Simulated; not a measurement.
# Cu2Si2, a composed functional +U: a self-consistent calculation at fixed positions

Program: an electronic-structure code (development build), plane waves with its own PAW datasets. The cell is a known structure type with other elements put in, then strained and with its atoms displaced. It was generated, and needn't be a real material.

## Input

Lengths are in Å, energies in eV and positions fractional. Keys for the starting density, mixing and convergence are left out.

```yaml
crystal:
  lattice:
    - [1.619462, 2.804831, -0.004991]
    - [-1.625465, 2.808298, 0.000325]
    - [-0.008479, -0.004296, 5.220016]
  atoms:
    - { symbol: Cu, position: [0.309918, 0.36535, 0.987726] }
    - { symbol: Cu, position: [0.681998, 0.658543, 0.500115] }
    - { symbol: Si, position: [0.294491, 0.382147, 0.372598] }
    - { symbol: Si, position: [0.681035, 0.6799, 0.863284] }
kpoints:
  mp_grid: { grid: [6, 6, 4], shift: [0.5, 0.5, 0.5] }
magnetization:
  spin_polarized: false
scf:
  occupations: { method: fermi_dirac }
  lower_state_search: "off"
hamiltonian:
  pseudopotentials: { kind: paw }
  xc:
    exchange: { pbe: { weight: 1.0, kappa: 1.218, mu: 0.1653 } }
    correlation: pbe
  hubbard:
    projectors: all-electron-ortho-atomic
    sites: [{ species: Cu, l: d, u_eff: 5.98 }]
basis:
  ecutwfc: 420
```

## Result

- Free energy: -14454.1993 eV per cell, -3613.5498 eV per atom (its zero depends on the PAW datasets)
- Energy extrapolated to zero smearing: -14454.1772 eV per cell
- Valence electrons: 46
- k-points at the start of the run: 72
- Spin: not polarised

Electrons near each atom are the smooth valence density's integral over a sphere (radii in Å: Cu 1.40, Si 1.40). The spheres may overlap, only waves up to 11 Å⁻¹ are summed, and the values aren't ionic charges.

| Atom | Electrons |
|---|---|
| Cu 1 | 19.97 |
| Cu 2 | 20.08 |
| Si 3 | 5.16 |
| Si 4 | 5.39 |

Eigenvalues of the Hubbard occupation matrices (for one spin):

- Cu 1 3d: 0.96 0.97 0.97 0.98 0.98
- Cu 2 3d: 0.96 0.97 0.97 0.98 0.98

Long-wave Fourier components of the smooth valence density, as its integral over the cell times exp(-iG·r), in electrons:

| h k l | d, Å | Re | Im |
|---|---|---|---|
| 0 0 1 | 5.220 | -0.16 | 1.45 |
| 0 1 0 | 2.812 | -18.1 | 1.49 |
| 1 0 0 | 2.807 | -11.5 | -0.31 |
| 1 1 0 | 2.807 | -14.9 | 0.80 |
| 0 0 2 | 2.610 | 26.9 | 3.36 |
| 0 1 1 | 2.478 | -1.26 | -20.9 |
| 1 0 -1 | 2.476 | 0.35 | -23.1 |
| 1 1 -1 | 2.474 | 1.35 | 22.8 |
| 0 1 -1 | 2.474 | -1.56 | -19.7 |
| 1 1 1 | 2.470 | 0.81 | 21.6 |
| 1 0 1 | 2.468 | 0.82 | -23.9 |
| 0 1 2 | 1.915 | -11.8 | -0.02 |
| 1 0 -2 | 1.915 | -10.0 | 0.48 |
| 1 1 -2 | 1.913 | -9.23 | 1.18 |

This state isn't known to be the ground state.
